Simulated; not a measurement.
# Yb2O4Se2SmTl, PBE: a self-consistent calculation at fixed positions

Program: an electronic-structure code (development build), plane waves with its own PAW datasets. The cell is a stack of two films. It was generated, and needn't be a real material.

## Input

Lengths are in Å, energies in eV and positions fractional. Keys for the starting density, mixing and convergence are left out.

```yaml
crystal:
  lattice:
    - [3.90769, 0.038756, 0.009332]
    - [1.987408, 3.509375, -0.072294]
    - [0.035502, -0.338065, 15.063232]
  atoms:
    - { symbol: Yb, position: [0.095016, 0.69411, 0.025086], spin: 1.0 }
    - { symbol: Yb, position: [0.39295, 0.056466, 0.206897], spin: 1.0 }
    - { symbol: O, position: [0.388121, 0.045461, 0.065733] }
    - { symbol: O, position: [0.728824, 0.37463, 0.259745] }
    - { symbol: O, position: [0.056975, 0.692825, 0.163805] }
    - { symbol: O, position: [0.398749, 0.042674, 0.349371] }
    - { symbol: Se, position: [0.197848, 0.561924, 0.717354] }
    - { symbol: Se, position: [0.86834, 0.250866, 0.497944] }
    - { symbol: Sm, position: [0.522269, 0.910068, 0.606534], spin: -5.0 }
    - { symbol: Tl, position: [0.843371, 0.263742, 0.882973] }
kpoints:
  mp_grid: { grid: [5, 5, 2], shift: [0.0, 0.5, 0.5] }
magnetization:
  spin_polarized: true
scf:
  occupations: { method: fermi_dirac }
hamiltonian:
  pseudopotentials: { kind: paw }
  xc: pbe
basis:
  ecutwfc: 420
```

## Result

- Free energy: -60489.7158 eV per cell, -6048.9716 eV per atom (its zero depends on the PAW datasets)
- Energy extrapolated to zero smearing: -60489.4654 eV per cell
- Valence electrons: 133
- k-points at the start of the run: 25
- Spin: collinear
- Total spin moment of the cell: about -8.7 μB

Electrons near each atom are the smooth valence density's integral over a sphere (radii in Å: Yb 1.40, O 0.95, Se 1.40, Sm 1.40, Tl 1.40). The spheres may overlap, only waves up to 11 Å⁻¹ are summed, and the values aren't ionic charges. The spin moments are the program's own, from other spheres that don't overlap.

| Atom | Electrons | Spin moment, μB |
|---|---|---|
| Yb 1 | 22.22 | -0.27 |
| Yb 2 | 22.14 | -0.84 |
| O 3 | 5.66 | -0.05 |
| O 4 | 5.38 | -0.94 |
| O 5 | 5.65 | -0.21 |
| O 6 | 5.25 | -1.25 |
| Se 7 | 15.05 | 0.11 |
| Se 8 | 14.93 | 0.17 |
| Sm 9 | 13.80 | -5.25 |
| Tl 10 | 11.20 | 0.01 |

Long-wave Fourier components of the smooth valence density, as its integral over the cell times exp(-iG·r), in electrons:

| h k l | d, Å | Re | Im |
|---|---|---|---|
| 0 0 1 | 15.052 | 12.4 | -11.4 |
| 0 0 2 | 7.526 | 1.35 | -29.4 |
| 0 0 3 | 5.017 | -0.62 | 10.4 |
| 0 0 4 | 3.763 | 24.2 | 7.01 |
| 0 1 0 | 3.487 | 11.2 | -0.79 |
| 1 1 0 | 3.438 | -10.9 | 4.87 |
| 0 1 -1 | 3.431 | 1.61 | 39.4 |
| 1 0 0 | 3.380 | 3.76 | -18.4 |
| 0 1 1 | 3.364 | -11.9 | -3.80 |
| 1 1 -1 | 3.364 | 9.88 | 6.28 |
| 1 1 1 | 3.339 | -8.63 | 38.1 |
| 1 0 1 | 3.317 | 7.28 | -5.05 |
| 1 0 -1 | 3.280 | 19.9 | -30.0 |
| 0 1 -2 | 3.219 | -22.6 | 14.6 |

This state isn't known to be the ground state. An open f shell has many self-consistent states, and a run often ends in a higher one.
